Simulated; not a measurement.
# Sr4Cu2O4Cl4, PBE: a self-consistent calculation at fixed positions

Program: an electronic-structure code (development build), plane waves with its own PAW datasets. The cell is strained, with displaced atoms. It was generated, and needn't be a real material.

## Input

Lengths are in Å, energies in eV and positions fractional. Keys for the starting density, mixing and convergence are left out.

```yaml
crystal:
  lattice:
    - [-0.036788, 7.9682, 0.010931]
    - [3.971281, -0.018394, -0.006716]
    - [2.00803, -2.011984, -7.780868]
  atoms:
    - { symbol: Sr, position: [0.308752, 0.393482, 0.21578] }
    - { symbol: Sr, position: [0.805347, 0.391739, 0.222044] }
    - { symbol: Sr, position: [0.191718, 0.605791, 0.786456] }
    - { symbol: Sr, position: [0.699919, 0.621603, 0.781743] }
    - { symbol: Cu, position: [0.999434, 0.999137, 0.002214], spin: 1.0 }
    - { symbol: Cu, position: [0.496824, 0.004517, 0.99399], spin: 1.0 }
    - { symbol: O, position: [0.253115, 0.004936, 0.996099] }
    - { symbol: O, position: [0.748304, 0.994771, 0.002074] }
    - { symbol: O, position: [0.999846, 0.5012, 0.000864] }
    - { symbol: O, position: [0.501657, 0.510852, 0.999406] }
    - { symbol: Cl, position: [0.910852, 0.179095, 0.632167] }
    - { symbol: Cl, position: [0.413636, 0.18463, 0.636631] }
    - { symbol: Cl, position: [0.59331, 0.819277, 0.368587] }
    - { symbol: Cl, position: [0.09233, 0.821687, 0.363305] }
kpoints:
  mp_grid: { grid: [3, 5, 3], shift: [0.5, 0.0, 0.0] }
magnetization:
  spin_polarized: true
scf:
  occupations: { method: fermi_dirac, width: 0.0361 }
hamiltonian:
  pseudopotentials: { kind: paw }
  xc: pbe
basis:
  ecutwfc: 420
```

## Result

- Free energy: -34034.0188 eV per cell, -2431.0013 eV per atom (its zero depends on the PAW datasets)
- Energy extrapolated to zero smearing: -34034.0154 eV per cell
- Valence electrons: 130
- k-points at the start of the run: 23
- Spin: collinear
- Total spin moment of the cell: about 0.1 μB

Electrons near each atom are the smooth valence density's integral over a sphere (radii in Å: Sr 1.40, Cu 1.40, O 0.95, Cl 1.28). The spheres may overlap, only waves up to 11 Å⁻¹ are summed, and the values aren't ionic charges. The spin moments are the program's own, from other spheres that don't overlap.

| Atom | Electrons | Spin moment, μB |
|---|---|---|
| Sr 1 | 8.08 | 0.00 |
| Sr 2 | 8.08 | 0.00 |
| Sr 3 | 8.10 | 0.00 |
| Sr 4 | 8.09 | 0.00 |
| Cu 5 | 18.89 | 0.08 |
| Cu 6 | 18.99 | -0.04 |
| O 7 | 5.66 | 0.01 |
| O 8 | 5.65 | 0.01 |
| O 9 | 5.66 | 0.02 |
| O 10 | 5.65 | -0.01 |
| Cl 11 | 6.27 | 0.00 |
| Cl 12 | 6.26 | 0.00 |
| Cl 13 | 6.27 | 0.00 |
| Cl 14 | 6.26 | 0.00 |

Long-wave Fourier components of the smooth valence density, as the integral over the cell of the density times exp(-iG·r), in electrons:

| h k l | d, Å | Re | Im |
|---|---|---|---|
| 0 0 1 | 7.775 | 49.6 | 0.45 |
| 1 0 0 | 7.713 | 0.03 | 0.11 |
| 1 0 -1 | 6.326 | -0.20 | -0.17 |
| 1 0 1 | 4.896 | 0.04 | -1.56 |
| 0 0 2 | 3.887 | 28.3 | 1.28 |
| 1 0 -2 | 3.885 | -0.63 | 0.94 |
| 2 0 -1 | 3.862 | 20.4 | 0.35 |
| 2 0 0 | 3.857 | 21.4 | 0.82 |
| 0 1 1 | 3.851 | 20.5 | 0.97 |
| 0 1 0 | 3.845 | 21.3 | 0.34 |
| 1 -1 -1 | 3.546 | 0.26 | 0.07 |
| 1 1 0 | 3.518 | -0.93 | 0.42 |
| 1 -1 0 | 3.369 | 0.50 | -0.35 |
| 1 1 1 | 3.353 | -0.88 | -1.38 |

This state isn't known to be the ground state.
